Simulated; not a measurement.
# Y2, LDA: a self-consistent calculation at fixed positions

Program: an electronic-structure code (development build), plane waves with its own PAW datasets. The cell is a known structure type with other elements put in, then strained and with its atoms displaced. It was generated, and needn't be a real material.

## Input

Lengths are in Å, energies in eV and positions fractional. Keys for the starting density, mixing and convergence are left out.

```yaml
crystal:
  lattice:
    - [1.812278, 3.138967, -0.02113]
    - [-1.739822, 3.097135, 0.037368]
    - [-0.092016, 0.014747, 5.646957]
  atoms:
    - { symbol: "Y", position: [0.289915, 0.316171, 0.245051] }
    - { symbol: "Y", position: [0.595123, 0.679332, 0.737456] }
kpoints:
  mp_grid: { grid: [6, 6, 3], shift: [0.0, 0.0, 0.0] }
magnetization:
  spin_polarized: false
scf:
  occupations: { method: fermi_dirac }
  lower_state_search: "off"
hamiltonian:
  pseudopotentials: { kind: paw }
  xc: lda
basis:
  ecutwfc: 420
```

## Result

- Free energy: -7491.1505 eV per cell, -3745.5752 eV per atom (its zero depends on the PAW datasets)
- Energy extrapolated to zero smearing: -7491.0968 eV per cell
- Valence electrons: 22
- k-points at the start of the run: 56
- Spin: not polarised

Electrons near each atom are the smooth valence density's integral over a sphere (radii in Å: Y 1.40). The spheres may overlap, only waves up to 11 Å⁻¹ are summed, and the values aren't ionic charges.

| Atom | Electrons |
|---|---|
| Y 1 | 8.91 |
| Y 2 | 8.91 |

Long-wave Fourier components of the smooth valence density, as its integral over the cell times exp(-iG·r), in electrons:

| h k l | d, Å | Re | Im |
|---|---|---|---|
| 0 0 1 | 5.645 | -0.42 | -0.02 |
| 1 1 0 | 3.117 | -5.10 | -2.01 |
| 1 0 0 | 3.117 | -5.83 | -2.20 |
| 0 1 0 | 3.054 | -4.44 | -0.06 |
| 0 0 2 | 2.822 | -9.59 | -1.06 |
| 1 0 -1 | 2.759 | 7.46 | 2.36 |
| 1 1 1 | 2.736 | 7.40 | 3.40 |
| 1 1 -1 | 2.722 | -7.47 | -2.48 |
| 0 1 1 | 2.722 | -8.29 | -0.57 |
| 1 0 1 | 2.699 | -6.74 | -2.98 |
| 0 1 -1 | 2.652 | 8.22 | -0.34 |
| 1 0 -2 | 2.119 | 3.41 | 0.87 |
| 0 1 2 | 2.106 | 2.94 | 0.37 |
| 1 1 2 | 2.098 | 2.65 | 1.40 |

This state isn't known to be the ground state.
